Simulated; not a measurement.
# H8Cl2N4Zn, r2SCAN: a self-consistent calculation at fixed positions

Program: an electronic-structure code (development build), plane waves with its own PAW datasets. The cell is strained, with displaced atoms. It was generated, and needn't be a real material.

## Input

Lengths are in Å, energies in eV and positions fractional. Keys for the starting density, mixing and convergence are left out.

```yaml
crystal:
  lattice:
    - [4.407748, 3.882097, 0.09376]
    - [4.396097, -3.868871, -0.00935]
    - [1.045521, -0.050178, -3.993049]
  atoms:
    - { symbol: H, position: [0.315085, 0.014603, 0.470242] }
    - { symbol: H, position: [0.010034, 0.686918, 0.53933] }
    - { symbol: H, position: [0.675936, 0.985413, 0.544348] }
    - { symbol: H, position: [0.000892, 0.323242, 0.445962] }
    - { symbol: Cl, position: [0.289907, 0.291943, 0.996009] }
    - { symbol: Cl, position: [0.714938, 0.710978, 0.007544] }
    - { symbol: "N", position: [0.241419, 0.84825, 0.635405] }
    - { symbol: "N", position: [0.150345, 0.755325, 0.399298] }
    - { symbol: "N", position: [0.75937, 0.158626, 0.377038] }
    - { symbol: "N", position: [0.861356, 0.236266, 0.608052] }
    - { symbol: H, position: [0.380758, 0.734945, 0.672041] }
    - { symbol: H, position: [0.274595, 0.615673, 0.314575] }
    - { symbol: H, position: [0.620525, 0.273345, 0.344621] }
    - { symbol: H, position: [0.73548, 0.387446, 0.670787] }
    - { symbol: Zn, position: [0.000319, 0.001351, 0.974995] }
kpoints:
  mp_grid: { grid: [3, 3, 5], shift: [0.0, 0.0, 0.0] }
magnetization:
  spin_polarized: false
scf:
  occupations: { method: gaussian, width: 0.0309 }
  lower_state_search: "off"
hamiltonian:
  pseudopotentials: { kind: paw }
  xc: r2scan
basis:
  ecutwfc: 500
```

## Result

- Free energy: -7164.2997 eV per cell, -477.6200 eV per atom (its zero depends on the PAW datasets)
- Energy extrapolated to zero smearing: -7164.2997 eV per cell
- Valence electrons: 54
- k-points at the start of the run: 23
- Spin: not polarised

Electrons near each atom are the smooth valence density's integral over a sphere (radii in Å: H 0.66, Cl 1.28, N 1.02, Zn 1.40). The spheres may overlap, only waves up to 11 Å⁻¹ are summed, and the values aren't ionic charges.

| Atom | Electrons |
|---|---|
| H 1 | 0.75 |
| H 2 | 1.00 |
| H 3 | 0.69 |
| H 4 | 0.87 |
| Cl 5 | 6.24 |
| Cl 6 | 6.24 |
| N 7 | 5.50 |
| N 8 | 5.53 |
| N 9 | 5.50 |
| N 10 | 5.52 |
| H 11 | 1.00 |
| H 12 | 0.83 |
| H 13 | 1.01 |
| H 14 | 0.79 |
| Zn 15 | 11.42 |

Long-wave Fourier components of the smooth valence density, as its integral over the cell times exp(-iG·r), in electrons:

| h k l | d, Å | Re | Im |
|---|---|---|---|
| 1 0 0 | 5.765 | 13.5 | -0.26 |
| 0 1 0 | 5.711 | 12.8 | -0.12 |
| 1 1 0 | 4.269 | 15.5 | -0.15 |
| 0 0 1 | 4.002 | 3.58 | 1.73 |
| 1 -1 0 | 3.874 | 3.99 | 0.23 |
| 0 1 1 | 3.601 | 3.11 | 2.00 |
| 1 0 1 | 3.537 | 4.46 | 1.58 |
| 1 1 1 | 3.357 | -1.05 | 1.65 |
| 1 0 -1 | 3.084 | 1.55 | -1.47 |
| 0 1 -1 | 3.028 | 3.68 | -1.64 |
| 2 0 0 | 2.883 | -6.36 | 0.21 |
| 0 2 0 | 2.856 | -6.94 | -0.15 |
| 1 -1 -1 | 2.821 | 22.8 | -1.27 |
| 1 -1 1 | 2.748 | 22.7 | 1.06 |

This state isn't known to be the ground state.
